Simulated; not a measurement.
# Ho2O2V2, PBE +U: a self-consistent calculation at fixed positions

Program: an electronic-structure code (development build), plane waves with its own PAW datasets. The cell is a known structure type with other elements put in, at an estimated volume. It was generated, and needn't be a real material.

## Input

Lengths are in Å, energies in eV and positions fractional. Keys for the starting density, mixing and convergence are left out.

```yaml
crystal:
  lattice:
    - [3.63838464, 0.0, 0.0]
    - [0.0, 3.63838464, 0.0]
    - [0.0, 0.0, 6.17020676]
  atoms:
    - { symbol: Ho, position: [0.0, 0.5, 0.17], spin: 4.0 }
    - { symbol: Ho, position: [0.5, 0.0, 0.83], spin: -4.0 }
    - { symbol: O, position: [0.0, 0.0, 0.0], spin: 0.0 }
    - { symbol: O, position: [0.5, 0.5, 0.0], spin: 0.0 }
    - { symbol: V, position: [0.0, 0.5, 0.63], spin: 2.0 }
    - { symbol: V, position: [0.5, 0.0, 0.37], spin: -2.0 }
kpoints:
  mp_grid: { grid: [5, 5, 3], shift: [0.5, 0.5, 0.0] }
magnetization:
  spin_polarized: true
scf:
  occupations: { method: fermi_dirac }
hamiltonian:
  pseudopotentials: { kind: paw }
  xc: pbe
  hubbard:
    projectors: all-electron-ortho-atomic
    sites:
      - { species: Ho, l: f, u_eff: 6.13 }
      - { species: V, l: d, u_eff: 6.37 }
basis:
  ecutwfc: 420
```

## Result

- Free energy: -29590.2592 eV per cell, -4931.7099 eV per atom (its zero depends on the PAW datasets)
- Energy extrapolated to zero smearing: -29590.2435 eV per cell
- Valence electrons: 80
- k-points at the start of the run: 38 (the crystal's symmetry wasn't imposed)
- Spin: collinear
- Total spin moment of the cell: about 0.0 μB

Electrons near each atom are the smooth valence density's integral over a sphere (radii in Å: Ho 1.40, O 0.95, V 1.40). The spheres may overlap, only waves up to 11 Å⁻¹ are summed, and the values aren't ionic charges. The spin moments are the program's own, from other spheres that don't overlap.

| Atom | Electrons | Spin moment, μB |
|---|---|---|
| Ho 1 | 19.57 | 3.81 |
| Ho 2 | 19.57 | -3.81 |
| O 3 | 5.91 | 0.00 |
| O 4 | 5.91 | 0.00 |
| V 5 | 12.18 | 3.30 |
| V 6 | 12.18 | -3.30 |

Long-wave Fourier components of the smooth valence density, as its integral over the cell times exp(-iG·r), in electrons:

| h k l | d, Å | Re | Im |
|---|---|---|---|
| 0 0 1 | 6.170 | 13.1 | 0.00 |
| 0 1 1 | 3.134 | 0.00 | 11.7 |
| 0 1 -1 | 3.134 | 0.00 | -11.7 |
| 1 0 1 | 3.134 | 0.00 | -11.7 |
| 1 0 -1 | 3.134 | 0.00 | 11.7 |
| 0 0 2 | 3.085 | -6.39 | 0.00 |
| 1 1 0 | 2.573 | -30.9 | 0.00 |
| 1 -1 0 | 2.573 | -30.9 | 0.00 |
| 1 1 1 | 2.375 | 6.36 | 0.00 |
| 1 1 -1 | 2.375 | 6.36 | 0.00 |
| 1 -1 1 | 2.375 | 6.36 | 0.00 |
| 1 -1 -1 | 2.375 | 6.36 | 0.00 |
| 0 1 2 | 2.353 | 0.00 | 32.5 |
| 0 1 -2 | 2.353 | 0.00 | -32.5 |

This state isn't known to be the ground state. An open f shell has many self-consistent states, and a run often ends in a higher one.
